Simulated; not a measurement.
# O3C2, a composed functional: a self-consistent calculation at fixed positions

Program: an electronic-structure code (development build), plane waves with its own PAW datasets. The system is an isolated atom, molecule or cluster in a periodic box.

## Input

Lengths are in Å, energies in eV and positions fractional. Keys for the starting density, mixing and convergence are left out.

```yaml
crystal:
  lattice:
    - [16.410979, 0.0, 0.0]
    - [0.0, 16.410979, 0.0]
    - [0.0, 0.0, 16.410979]
  atoms:
    - { symbol: O, position: [0.5, 0.5, 0.5] }
    - { symbol: C, position: [0.5, 0.5, 0.586813051] }
    - { symbol: O, position: [0.5, 0.5, 0.656888089] }
    - { symbol: C, position: [0.5, 0.5, 0.413186949] }
    - { symbol: O, position: [0.5, 0.5, 0.343111911] }
kpoints:
  mp_grid: { grid: [1, 1, 1], shift: [0, 0, 0] }
magnetization:
  spin_polarized: false
scf:
  occupations: { method: fermi_dirac }
hamiltonian:
  pseudopotentials: { kind: paw }
  xc:
    exchange: pbe
    correlation: pbe
    exx: [{ coeff: 0.184, omega: 0.588 }, { coeff: 0.107 }]
basis:
  ecutwfc: 420
```

## Result

- Free energy: -2194.5570 eV per cell, -438.9114 eV per atom (its zero depends on the PAW datasets)
- Valence electrons: 26
- k-points at the start of the run: 1
- Spin: not polarised

Electrons near each atom are the smooth valence density's integral over a sphere (radii in Å: O 0.95, C 1.06). The spheres may overlap, only waves up to 11 Å⁻¹ are summed, and the values aren't ionic charges.

| Atom | Electrons |
|---|---|
| O 1 | 5.89 |
| C 2 | 5.11 |
| O 3 | 5.97 |
| C 4 | 5.11 |
| O 5 | 5.97 |

Long-wave Fourier components of the smooth valence density, as its integral over the cell times exp(-iG·r), in electrons:

| h k l | d, Å | Re | Im |
|---|---|---|---|
| 0 0 1 | 16.411 | -19.1 | 0.00 |
| 0 1 0 | 16.411 | -25.6 | 0.00 |
| 1 0 0 | 16.411 | -25.6 | 0.00 |
| 0 1 1 | 11.604 | 18.8 | 0.00 |
| 0 1 -1 | 11.604 | 18.8 | 0.00 |
| 1 0 1 | 11.604 | 18.8 | 0.00 |
| 1 0 -1 | 11.604 | 18.8 | 0.00 |
| 1 1 0 | 11.604 | 25.2 | 0.00 |
| 1 -1 0 | 11.604 | 25.2 | 0.00 |
| 1 1 1 | 9.475 | -18.5 | 0.00 |
| 1 1 -1 | 9.475 | -18.5 | 0.00 |
| 1 -1 1 | 9.475 | -18.5 | 0.00 |
| 1 -1 -1 | 9.475 | -18.5 | 0.00 |
| 0 0 2 | 8.206 | 4.52 | 0.00 |

This state isn't known to be the ground state.
